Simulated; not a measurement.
# SbMn2Na3O6, r2SCAN: a self-consistent calculation at fixed positions

Program: an electronic-structure code (development build), plane waves with its own PAW datasets. The cell is strained, with displaced atoms. It was generated, and needn't be a real material.

## Input

Lengths are in Å, energies in eV and positions fractional. Keys for the starting density, mixing and convergence are left out.

```yaml
crystal:
  lattice:
    - [2.688486, 4.623166, -0.008088]
    - [2.860357, -4.722653, 0.066711]
    - [1.820199, 0.008921, -5.365592]
  atoms:
    - { symbol: Sb, position: [0.985061, 0.993388, 0.008451] }
    - { symbol: Mn, position: [0.654891, 0.339073, 0.996037] }
    - { symbol: Mn, position: [0.326476, 0.645604, 0.004402] }
    - { symbol: Na, position: [0.483194, 0.486729, 0.489526] }
    - { symbol: Na, position: [0.818915, 0.127136, 0.506496] }
    - { symbol: Na, position: [0.168899, 0.832034, 0.498312] }
    - { symbol: O, position: [0.622778, 0.939126, 0.19567] }
    - { symbol: O, position: [0.040227, 0.364478, 0.786516] }
    - { symbol: O, position: [0.346852, 0.045745, 0.811089] }
    - { symbol: O, position: [0.955196, 0.646667, 0.214394] }
    - { symbol: O, position: [0.75115, 0.751308, 0.820485] }
    - { symbol: O, position: [0.224064, 0.239693, 0.197369] }
kpoints:
  mp_grid: { grid: [4, 4, 4], shift: [0.5, 0.0, 0.5] }
magnetization:
  spin_polarized: false
scf:
  occupations: { method: gaussian, width: 0.015 }
  lower_state_search: "off"
hamiltonian:
  pseudopotentials: { kind: paw }
  xc: r2scan
basis:
  ecutwfc: 500
```

## Result

- Free energy: -22184.8942 eV per cell, -1848.7412 eV per atom (its zero depends on the PAW datasets)
- Energy extrapolated to zero smearing: -22184.8939 eV per cell
- Valence electrons: 108
- k-points at the start of the run: 32
- Spin: not polarised

Electrons near each atom are the smooth valence density's integral over a sphere (radii in Å: Sb 1.40, Mn 1.40, Na 1.40, O 0.95). The spheres may overlap, only waves up to 11 Å⁻¹ are summed, and the values aren't ionic charges.

| Atom | Electrons |
|---|---|
| Sb 1 | 14.19 |
| Mn 2 | 14.35 |
| Mn 3 | 14.42 |
| Na 4 | 8.38 |
| Na 5 | 8.47 |
| Na 6 | 8.47 |
| O 7 | 5.78 |
| O 8 | 5.69 |
| O 9 | 5.75 |
| O 10 | 5.73 |
| O 11 | 5.79 |
| O 12 | 5.77 |

Long-wave Fourier components of the smooth valence density, as its integral over the cell times exp(-iG·r), in electrons:

| h k l | d, Å | Re | Im |
|---|---|---|---|
| 0 0 1 | 5.384 | 25.1 | -1.28 |
| 1 -1 0 | 4.670 | 4.45 | 1.37 |
| 0 1 0 | 4.670 | 2.27 | 1.06 |
| 1 0 0 | 4.515 | 2.14 | -0.69 |
| 0 1 1 | 4.116 | -0.08 | -0.40 |
| 1 0 1 | 4.049 | -1.29 | 1.04 |
| 1 -1 1 | 3.555 | 1.71 | -1.63 |
| 1 -1 -1 | 3.501 | 0.65 | 0.81 |
| 0 1 -1 | 3.136 | -4.57 | 0.17 |
| 1 0 -1 | 3.070 | -0.95 | 0.81 |
| 1 -2 0 | 2.728 | 4.45 | 2.18 |
| 1 1 1 | 2.726 | 9.33 | -0.91 |
| 0 0 2 | 2.692 | 26.3 | 0.54 |
| 0 1 2 | 2.662 | -3.87 | -1.46 |

This state isn't known to be the ground state.
